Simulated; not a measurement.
# Zn2Al4O8, r2SCAN: a self-consistent calculation at fixed positions

Program: an electronic-structure code (development build), plane waves with its own PAW datasets. The cell matches entry 9006256 of the Crystallography Open Database, at 0.967 times its volume per atom.

## Input

Lengths are in Å, energies in eV and positions fractional. Keys for the starting density, mixing and convergence are left out.

```yaml
crystal:
  lattice:
    - [0.0, 3.99834486, 3.99834486]
    - [3.99834486, 0.0, 3.99834486]
    - [3.99834486, 3.99834486, 0.0]
  atoms:
    - { symbol: Zn, position: [0.125, 0.125, 0.125] }
    - { symbol: Zn, position: [0.875, 0.875, 0.875] }
    - { symbol: Al, position: [0.5, 0.5, 0.5] }
    - { symbol: Al, position: [0.0, 0.5, 0.5] }
    - { symbol: Al, position: [0.5, 0.5, 0.0] }
    - { symbol: Al, position: [0.5, 0.0, 0.5] }
    - { symbol: O, position: [0.2641, 0.2641, 0.2641] }
    - { symbol: O, position: [0.2923, 0.7359, 0.7359] }
    - { symbol: O, position: [0.2641, 0.2641, 0.7077] }
    - { symbol: O, position: [0.7359, 0.2923, 0.7359] }
    - { symbol: O, position: [0.7077, 0.2641, 0.2641] }
    - { symbol: O, position: [0.7359, 0.7359, 0.7359] }
    - { symbol: O, position: [0.2641, 0.7077, 0.2641] }
    - { symbol: O, position: [0.7359, 0.7359, 0.2923] }
kpoints:
  mp_grid: { grid: [4, 4, 4], shift: [0.0, 0.0, 0.0] }
magnetization:
  spin_polarized: false
scf:
  occupations: { method: fermi_dirac }
  lower_state_search: "off"
hamiltonian:
  pseudopotentials: { kind: paw }
  xc: r2scan
basis:
  ecutwfc: 500
```

## Result

- Free energy: -13381.3183 eV per cell, -955.8084 eV per atom (its zero depends on the PAW datasets)
- Energy extrapolated to zero smearing: -13381.3183 eV per cell
- Valence electrons: 84
- k-points at the start of the run: 8
- Spin: not polarised

Electrons near each atom are the smooth valence density's integral over a sphere (radii in Å: Zn 1.40, Al 1.40, O 0.95). The spheres may overlap, only waves up to 11 Å⁻¹ are summed, and the values aren't ionic charges.

| Atom | Electrons |
|---|---|
| Zn 1 | 12.05 |
| Zn 2 | 12.05 |
| Al 3 | 4.06 |
| Al 4 | 4.06 |
| Al 5 | 4.06 |
| Al 6 | 4.06 |
| O 7 | 5.94 |
| O 8 | 5.94 |
| O 9 | 5.94 |
| O 10 | 5.94 |
| O 11 | 5.94 |
| O 12 | 5.94 |
| O 13 | 5.94 |
| O 14 | 5.94 |

Long-wave Fourier components of the smooth valence density, as its integral over the cell times exp(-iG·r), in electrons:

| h k l | d, Å | Re | Im |
|---|---|---|---|
| 0 0 1 | 4.617 | 5.66 | 0.00 |
| 0 1 0 | 4.617 | 5.66 | 0.00 |
| 1 0 0 | 4.617 | 5.66 | 0.00 |
| 1 1 1 | 4.617 | -5.66 | 0.00 |
| 0 1 -1 | 2.827 | 17.4 | 0.00 |
| 1 0 -1 | 2.827 | 17.4 | 0.00 |
| 1 1 2 | 2.827 | -17.4 | 0.00 |
| 1 2 1 | 2.827 | -17.4 | 0.00 |
| 1 -1 0 | 2.827 | 17.4 | 0.00 |
| 2 1 1 | 2.827 | -17.4 | 0.00 |
| 0 1 2 | 2.411 | -9.28 | 0.00 |
| 0 2 1 | 2.411 | -9.28 | 0.00 |
| 1 0 2 | 2.411 | -9.28 | 0.00 |
| 1 2 2 | 2.411 | -9.28 | 0.00 |

This state isn't known to be the ground state.
